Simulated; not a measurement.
# Cu2La2Se2O2, r2SCAN: a self-consistent calculation at fixed positions

Program: an electronic-structure code (development build), plane waves with its own PAW datasets. The cell is strained, with displaced atoms. It was generated, and needn't be a real material.

## Input

Lengths are in Å, energies in eV and positions fractional. Keys for the starting density, mixing and convergence are left out.

```yaml
crystal:
  lattice:
    - [3.992034, 0.073331, 0.067371]
    - [0.073331, 3.99779, 0.034004]
    - [0.145729, 0.073553, 8.871453]
  atoms:
    - { symbol: Cu, position: [0.25538, 0.722146, 0.500736] }
    - { symbol: Cu, position: [0.754541, 0.246851, 0.502079] }
    - { symbol: La, position: [0.255629, 0.248089, 0.135931] }
    - { symbol: La, position: [0.755409, 0.748786, 0.862815] }
    - { symbol: Se, position: [0.269641, 0.23275, 0.666292] }
    - { symbol: Se, position: [0.750556, 0.757292, 0.32837] }
    - { symbol: O, position: [0.262634, 0.726857, 0.003684] }
    - { symbol: O, position: [0.766551, 0.251181, 0.989166] }
kpoints:
  mp_grid: { grid: [5, 5, 2], shift: [0.5, 0.5, 0.5] }
magnetization:
  spin_polarized: false
scf:
  occupations: { method: gaussian, width: 0.2494 }
  lower_state_search: "off"
hamiltonian:
  pseudopotentials: { kind: paw }
  xc: r2scan
basis:
  ecutwfc: 500
```

## Result

- Free energy: -37897.5737 eV per cell, -4737.1967 eV per atom (its zero depends on the PAW datasets)
- Energy extrapolated to zero smearing: -37897.5737 eV per cell
- Valence electrons: 104
- k-points at the start of the run: 25
- Spin: not polarised

Electrons near each atom are the smooth valence density's integral over a sphere (radii in Å: Cu 1.40, La 1.40, Se 1.40, O 0.95). The spheres may overlap, only waves up to 11 Å⁻¹ are summed, and the values aren't ionic charges.

| Atom | Electrons |
|---|---|
| Cu 1 | 18.56 |
| Cu 2 | 18.57 |
| La 3 | 8.33 |
| La 4 | 8.36 |
| Se 5 | 15.27 |
| Se 6 | 15.24 |
| O 7 | 5.79 |
| O 8 | 5.79 |

Long-wave Fourier components of the smooth valence density, as its integral over the cell times exp(-iG·r), in electrons:

| h k l | d, Å | Re | Im |
|---|---|---|---|
| 0 0 1 | 8.867 | -27.3 | 0.39 |
| 0 0 2 | 4.433 | 28.2 | -0.58 |
| 0 1 0 | 3.995 | -1.31 | -0.23 |
| 1 0 0 | 3.988 | -1.48 | 0.10 |
| 1 0 1 | 3.683 | 13.6 | -0.75 |
| 0 1 1 | 3.664 | 14.6 | 1.07 |
| 0 1 -1 | 3.621 | -13.1 | -0.08 |
| 1 0 -1 | 3.594 | -11.7 | 1.27 |
| 1 0 2 | 3.015 | -26.6 | 0.77 |
| 0 1 2 | 2.992 | -29.7 | -1.59 |
| 0 0 3 | 2.956 | -5.08 | 2.40 |
| 0 1 -2 | 2.945 | 21.6 | -0.29 |
| 1 0 -2 | 2.918 | 27.0 | -2.28 |
| 1 1 0 | 2.875 | 8.70 | 2.57 |

This state isn't known to be the ground state.
